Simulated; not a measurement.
# Sn2Ca6H4, PBE: a self-consistent calculation at fixed positions

Program: an electronic-structure code (development build), plane waves with its own PAW datasets. The cell is strained, with displaced atoms. It was generated, and needn't be a real material.

## Input

Lengths are in Å, energies in eV and positions fractional. Keys for the starting density, mixing and convergence are left out.

```yaml
crystal:
  lattice:
    - [4.648027, 5.836428, 0.015979]
    - [4.579075, -5.782667, 0.250792]
    - [-0.157066, 0.107794, -5.196566]
  atoms:
    - { symbol: Sn, position: [0.715398, 0.296677, 0.756688] }
    - { symbol: Sn, position: [0.305255, 0.677805, 0.254113] }
    - { symbol: Ca, position: [0.09754, 0.88984, 0.721271] }
    - { symbol: Ca, position: [0.891847, 0.101906, 0.213945] }
    - { symbol: Ca, position: [0.598294, 0.833968, 0.73895] }
    - { symbol: Ca, position: [0.407254, 0.175057, 0.255138] }
    - { symbol: Ca, position: [0.820063, 0.595762, 0.21857] }
    - { symbol: Ca, position: [0.195588, 0.412859, 0.76014] }
    - { symbol: H, position: [0.129975, 0.146725, 0.97702] }
    - { symbol: H, position: [0.825559, 0.855241, 0.507564] }
    - { symbol: H, position: [0.812388, 0.837891, 0.949528] }
    - { symbol: H, position: [0.128292, 0.158293, 0.467192] }
kpoints:
  mp_grid: { grid: [3, 3, 4], shift: [0.0, 0.5, 0.0] }
magnetization:
  spin_polarized: false
scf:
  occupations: { method: fermi_dirac }
  lower_state_search: "off"
hamiltonian:
  pseudopotentials: { kind: paw }
  xc: pbe
basis:
  ecutwfc: 420
```

## Result

- Free energy: -23019.8507 eV per cell, -1918.3209 eV per atom (its zero depends on the PAW datasets)
- Energy extrapolated to zero smearing: -23019.8390 eV per cell
- Valence electrons: 92
- k-points at the start of the run: 19
- Spin: not polarised

Electrons near each atom are the smooth valence density's integral over a sphere (radii in Å: Sn 1.40, Ca 1.40, H 0.66). The spheres may overlap, only waves up to 11 Å⁻¹ are summed, and the values aren't ionic charges.

| Atom | Electrons |
|---|---|
| Sn 1 | 12.26 |
| Sn 2 | 12.25 |
| Ca 3 | 8.42 |
| Ca 4 | 8.48 |
| Ca 5 | 8.51 |
| Ca 6 | 8.35 |
| Ca 7 | 8.38 |
| Ca 8 | 8.41 |
| H 9 | 0.68 |
| H 10 | 0.68 |
| H 11 | 0.70 |
| H 12 | 0.67 |

Long-wave Fourier components of the smooth valence density, as its integral over the cell times exp(-iG·r), in electrons:

| h k l | d, Å | Re | Im |
|---|---|---|---|
| 1 0 0 | 7.266 | 1.30 | 1.23 |
| 0 1 0 | 7.170 | 0.46 | -0.23 |
| 1 -1 0 | 5.806 | -6.24 | 3.43 |
| 0 0 1 | 5.186 | 1.74 | 0.51 |
| 1 1 0 | 4.607 | 10.1 | 2.50 |
| 0 1 -1 | 4.354 | -7.63 | -3.71 |
| 1 0 -1 | 4.264 | 8.74 | 1.84 |
| 1 0 1 | 4.180 | -5.74 | 4.30 |
| 0 1 1 | 4.066 | 3.99 | -0.47 |
| 1 -1 1 | 3.950 | -1.62 | -0.19 |
| 1 -1 -1 | 3.791 | 1.80 | 2.16 |
| 2 0 0 | 3.633 | -18.1 | 2.58 |
| 2 -1 0 | 3.586 | 16.2 | -3.55 |
| 0 2 0 | 3.585 | -13.5 | -1.95 |

This state isn't known to be the ground state.
